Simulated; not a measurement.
# LiNaSe2, PBE: a self-consistent calculation at fixed positions

Program: an electronic-structure code (development build), plane waves with its own PAW datasets. The cell is a known structure type with other elements put in, at an estimated volume. It was generated, and needn't be a real material.

## Input

Lengths are in Å, energies in eV and positions fractional. Keys for the starting density, mixing and convergence are left out.

```yaml
crystal:
  lattice:
    - [3.928193, 0.0, 0.0]
    - [-1.964096, 3.401918, 0.0]
    - [-1.964096, 1.133973, 6.568475]
  atoms:
    - { symbol: Li, position: [0.5, 0.5, 0.5] }
    - { symbol: Na, position: [0.0, 0.0, 0.0] }
    - { symbol: Se, position: [0.2426, 0.7574, 0.7278] }
    - { symbol: Se, position: [0.7574, 0.2426, 0.2722] }
kpoints:
  mp_grid: { grid: [5, 5, 3], shift: [0.5, 0.5, 0.5] }
magnetization:
  spin_polarized: false
scf:
  occupations: { method: fermi_dirac }
  lower_state_search: "off"
hamiltonian:
  pseudopotentials: { kind: paw }
  xc: pbe
basis:
  ecutwfc: 420
```

## Result

- Free energy: -12631.2866 eV per cell, -3157.8216 eV per atom (its zero depends on the PAW datasets)
- Energy extrapolated to zero smearing: -12631.2025 eV per cell
- Valence electrons: 44
- k-points at the start of the run: 24
- Spin: not polarised

Electrons near each atom are the smooth valence density's integral over a sphere (radii in Å: Li 1.40, Na 1.40, Se 1.40). The spheres may overlap, only waves up to 11 Å⁻¹ are summed, and the values aren't ionic charges.

| Atom | Electrons |
|---|---|
| Li 1 | 2.67 |
| Na 2 | 8.34 |
| Se 3 | 14.80 |
| Se 4 | 14.80 |

Long-wave Fourier components of the smooth valence density, as its integral over the cell times exp(-iG·r), in electrons:

| h k l | d, Å | Re | Im |
|---|---|---|---|
| 0 0 1 | 6.569 | 1.58 | 0.00 |
| 1 0 0 | 3.352 | 6.08 | 0.00 |
| 1 -1 -1 | 3.352 | 6.07 | 0.00 |
| 0 1 0 | 3.352 | 6.08 | 0.00 |
| 0 0 2 | 3.284 | -13.3 | 0.00 |
| 1 0 -1 | 3.216 | -13.9 | 0.00 |
| 1 -1 0 | 3.216 | -13.9 | 0.00 |
| 0 1 1 | 3.216 | -13.9 | 0.00 |
| 0 1 -1 | 2.799 | 28.5 | 0.00 |
| 1 0 1 | 2.799 | 28.5 | 0.00 |
| 1 -1 -2 | 2.799 | 28.5 | 0.00 |
| 0 1 2 | 2.575 | 8.98 | 0.00 |
| 1 0 -2 | 2.575 | 8.98 | 0.00 |
| 1 -1 1 | 2.575 | 8.98 | 0.00 |

This state isn't known to be the ground state.
